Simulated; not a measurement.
# Ba3In2Br2O5, PBE with spin-orbit coupling: a self-consistent calculation at fixed positions

Program: an electronic-structure code (development build), plane waves with its own PAW datasets. The cell is strained, with displaced atoms. It was generated, and needn't be a real material.

## Input

Lengths are in Å, energies in eV and positions fractional. Keys for the starting density, mixing and convergence are left out.

```yaml
crystal:
  lattice:
    - [0.006655, 4.304764, 0.001258]
    - [4.319155, 0.006655, -0.000519]
    - [2.164481, 2.151888, -13.096525]
  atoms:
    - { symbol: Ba, position: [0.472342, 0.487669, 0.006893] }
    - { symbol: Ba, position: [0.350277, 0.345108, 0.309506] }
    - { symbol: Ba, position: [0.639754, 0.67717, 0.692153] }
    - { symbol: In, position: [0.072544, 0.032649, 0.854499] }
    - { symbol: In, position: [0.935513, 0.932744, 0.154672] }
    - { symbol: Br, position: [0.172283, 0.222634, 0.593745] }
    - { symbol: Br, position: [0.781578, 0.781149, 0.424792] }
    - { symbol: O, position: [0.574865, 0.043955, 0.83334] }
    - { symbol: O, position: [0.08484, 0.553144, 0.822104] }
    - { symbol: O, position: [0.391002, 0.918598, 0.1775] }
    - { symbol: O, position: [0.872511, 0.431825, 0.179008] }
    - { symbol: O, position: [0.986051, 0.004182, 0.002364] }
kpoints:
  mp_grid: { grid: [4, 4, 2], shift: [0.0, 0.5, 0.0] }
magnetization:
  noncollinear: true
  spin_orbit: true
scf:
  occupations: { method: fermi_dirac }
hamiltonian:
  pseudopotentials: { kind: paw_fr }
  xc: pbe
basis:
  ecutwfc: 420
```

## Result

- Free energy: -37479.0846 eV per cell, -3123.2571 eV per atom (its zero depends on the PAW datasets)
- Energy extrapolated to zero smearing: -37479.0846 eV per cell
- Valence electrons: 100
- k-points at the start of the run: 16
- Spin: spinor wavefunctions, with every site's spin moment under 0.01 μB

Electrons near each atom are the smooth valence density's integral over a sphere (radii in Å: Ba 1.40, In 1.40, Br 1.40, O 0.95). The spheres may overlap, only waves up to 11 Å⁻¹ are summed, and the values aren't ionic charges.

| Atom | Electrons |
|---|---|
| Ba 1 | 7.32 |
| Ba 2 | 7.38 |
| Ba 3 | 7.39 |
| In 4 | 11.75 |
| In 5 | 11.75 |
| Br 6 | 6.13 |
| Br 7 | 6.10 |
| O 8 | 5.63 |
| O 9 | 5.61 |
| O 10 | 5.64 |
| O 11 | 5.62 |
| O 12 | 5.75 |

Long-wave Fourier components of the smooth valence density, as its integral over the cell times exp(-iG·r), in electrons:

| h k l | d, Å | Re | Im |
|---|---|---|---|
| 0 0 1 | 13.097 | 22.4 | -0.37 |
| 0 0 2 | 6.548 | -12.9 | -0.47 |
| 0 0 3 | 4.366 | -18.0 | 1.60 |
| 0 1 1 | 4.262 | 11.5 | 1.45 |
| 0 1 0 | 4.261 | 13.6 | 2.46 |
| 1 0 0 | 4.248 | 12.7 | -0.54 |
| 1 0 1 | 4.247 | 12.4 | -0.66 |
| 0 1 2 | 3.872 | 4.29 | -0.18 |
| 0 1 -1 | 3.871 | 10.4 | -0.68 |
| 1 0 -1 | 3.862 | 5.80 | -1.65 |
| 1 0 2 | 3.860 | 6.74 | -0.26 |
| 0 1 3 | 3.333 | -5.87 | -1.43 |
| 0 1 -2 | 3.332 | -3.23 | -2.51 |
| 1 0 -2 | 3.327 | -4.69 | 1.14 |

This state isn't known to be the ground state.
